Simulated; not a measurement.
# Ce2Ga2Se4O2, PBE +U: a self-consistent calculation at fixed positions

Program: an electronic-structure code (development build), plane waves with its own PAW datasets. The cell is a known structure type with other elements put in, at an estimated volume. It was generated, and needn't be a real material.

## Input

Lengths are in Å, energies in eV and positions fractional. Keys for the starting density, mixing and convergence are left out.

```yaml
crystal:
  lattice:
    - [4.01720683, 0.0, 0.0]
    - [0.0, 4.01187249, 0.0]
    - [0.0, 0.0, 12.79065781]
  atoms:
    - { symbol: Ce, position: [0.25, 0.25, 0.0985], spin: 1.0 }
    - { symbol: Ce, position: [0.75, 0.75, 0.9015], spin: 1.0 }
    - { symbol: Ga, position: [0.25, 0.25, 0.608] }
    - { symbol: Ga, position: [0.75, 0.75, 0.392] }
    - { symbol: Se, position: [0.25, 0.25, 0.4077] }
    - { symbol: Se, position: [0.75, 0.75, 0.5923] }
    - { symbol: Se, position: [0.25, 0.25, 0.796] }
    - { symbol: Se, position: [0.75, 0.75, 0.204] }
    - { symbol: O, position: [0.75, 0.25, 0.0] }
    - { symbol: O, position: [0.25, 0.75, 0.0] }
kpoints:
  mp_grid: { grid: [5, 5, 2], shift: [0.0, 0.5, 0.0] }
magnetization:
  spin_polarized: true
scf:
  occupations: { method: fermi_dirac }
hamiltonian:
  pseudopotentials: { kind: paw }
  xc: pbe
  hubbard:
    projectors: all-electron-ortho-atomic
    sites:
      - { species: Ce, l: f, u_eff: 5.68 }
      - { species: O, l: p, u_eff: 0.0 }
    v: [{ species: [Ce, O], l: [f, p], v: 1.22, r_cut: 2.843 }]
total_charge: 1
basis:
  ecutwfc: 420
```

## Result

- Free energy: -43748.4147 eV per cell, -4374.8415 eV per atom (its zero depends on the PAW datasets)
- Energy extrapolated to zero smearing: -43748.3448 eV per cell
- Valence electrons: 125
- k-points at the start of the run: 26 (the crystal's symmetry wasn't imposed)
- Spin: collinear
- Total spin moment of the cell: about 1.4 μB

Electrons near each atom are the smooth valence density's integral over a sphere (radii in Å: Ce 1.40, Ga 1.40, Se 1.40, O 0.95). The spheres may overlap, only waves up to 11 Å⁻¹ are summed, and the values aren't ionic charges. The spin moments are the program's own, from other spheres that don't overlap.

| Atom | Electrons | Spin moment, μB |
|---|---|---|
| Ce 1 | 9.24 | 0.78 |
| Ce 2 | 9.24 | 0.78 |
| Ga 3 | 11.72 | 0.00 |
| Ga 4 | 11.72 | 0.00 |
| Se 5 | 14.84 | -0.02 |
| Se 6 | 14.84 | -0.02 |
| Se 7 | 15.02 | -0.04 |
| Se 8 | 15.02 | -0.04 |
| O 9 | 5.68 | -0.07 |
| O 10 | 5.68 | -0.07 |

Long-wave Fourier components of the smooth valence density, as its integral over the cell times exp(-iG·r), in electrons:

| h k l | d, Å | Re | Im |
|---|---|---|---|
| 0 0 1 | 12.791 | -6.69 | 0.00 |
| 0 0 2 | 6.395 | 9.72 | 0.00 |
| 0 0 3 | 4.264 | 0.45 | 0.00 |
| 1 0 1 | 3.833 | 15.6 | 0.00 |
| 1 0 -1 | 3.833 | -15.6 | 0.00 |
| 0 1 1 | 3.828 | 15.6 | 0.00 |
| 0 1 -1 | 3.828 | -15.6 | 0.00 |
| 1 0 2 | 3.402 | 5.16 | 0.00 |
| 1 0 -2 | 3.402 | -5.17 | 0.00 |
| 0 1 2 | 3.398 | 5.16 | 0.00 |
| 0 1 -2 | 3.398 | -5.17 | 0.00 |
| 0 0 4 | 3.198 | -21.6 | 0.00 |
| 1 0 3 | 2.924 | -27.6 | 0.00 |
| 1 0 -3 | 2.924 | 27.6 | 0.00 |

This state isn't known to be the ground state. An open f shell has many self-consistent states, and a run often ends in a higher one.
